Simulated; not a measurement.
# B2Ir3Tm, a composed functional: a self-consistent calculation at fixed positions

Program: an electronic-structure code (development build), plane waves with its own PAW datasets. The cell is a known structure type with other elements put in, then strained and with its atoms displaced. It was generated, and needn't be a real material.

## Input

Lengths are in Å, energies in eV and positions fractional. Keys for the starting density, mixing and convergence are left out.

```yaml
crystal:
  lattice:
    - [5.517413, 0.136629, 0.014109]
    - [2.640252, -4.487209, 0.073366]
    - [0.058155, 0.04548, -3.089586]
  atoms:
    - { symbol: B, position: [0.336743, 0.334054, 0.988349] }
    - { symbol: B, position: [0.652429, 0.675695, 0.993416] }
    - { symbol: Ir, position: [0.482168, 0.516134, 0.506864] }
    - { symbol: Ir, position: [0.00902, 0.491804, 0.509045] }
    - { symbol: Ir, position: [0.495262, 0.997639, 0.509883] }
    - { symbol: Tm, position: [0.992791, 0.003907, 0.020075] }
kpoints:
  mp_grid: { grid: [4, 4, 6], shift: [0.0, 0.5, 0.0] }
magnetization:
  spin_polarized: false
scf:
  occupations: { method: fermi_dirac }
  lower_state_search: standard
hamiltonian:
  pseudopotentials: { kind: paw }
  xc: { exchange: r2scan, correlation: pbe }
basis:
  ecutwfc: 500
```

## Result

- Free energy: -49076.5125 eV per cell, -8179.4188 eV per atom (its zero depends on the PAW datasets)
- Energy extrapolated to zero smearing: -49076.3418 eV per cell
- Valence electrons: 80
- k-points at the start of the run: 48
- Spin: not polarised

Electrons near each atom are the smooth valence density's integral over a sphere (radii in Å: B 1.15, Ir 1.40, Tm 1.40). The spheres may overlap, only waves up to 11 Å⁻¹ are summed, and the values aren't ionic charges.

| Atom | Electrons |
|---|---|
| B 1 | 3.33 |
| B 2 | 3.27 |
| Ir 3 | 16.58 |
| Ir 4 | 16.34 |
| Ir 5 | 16.62 |
| Tm 6 | 20.95 |

Long-wave Fourier components of the smooth valence density, as its integral over the cell times exp(-iG·r), in electrons:

| h k l | d, Å | Re | Im |
|---|---|---|---|
| 1 0 0 | 4.823 | 3.33 | -1.93 |
| 1 1 0 | 4.613 | 3.69 | 0.01 |
| 0 1 0 | 4.550 | 3.77 | 0.46 |
| 0 0 1 | 3.089 | -11.9 | -0.15 |
| 2 1 0 | 2.756 | 8.01 | 1.19 |
| 1 -1 0 | 2.716 | 7.74 | 3.93 |
| 1 0 1 | 2.635 | 22.0 | 0.00 |
| 1 2 0 | 2.603 | 7.78 | 0.54 |
| 0 1 -1 | 2.591 | 21.7 | 1.33 |
| 1 1 -1 | 2.569 | 21.5 | 3.04 |
| 1 0 -1 | 2.568 | 21.1 | 4.56 |
| 1 1 1 | 2.564 | 21.5 | -1.97 |
| 0 1 1 | 2.522 | 21.1 | -3.00 |
| 2 0 0 | 2.411 | 35.7 | 2.43 |

This state isn't known to be the ground state.
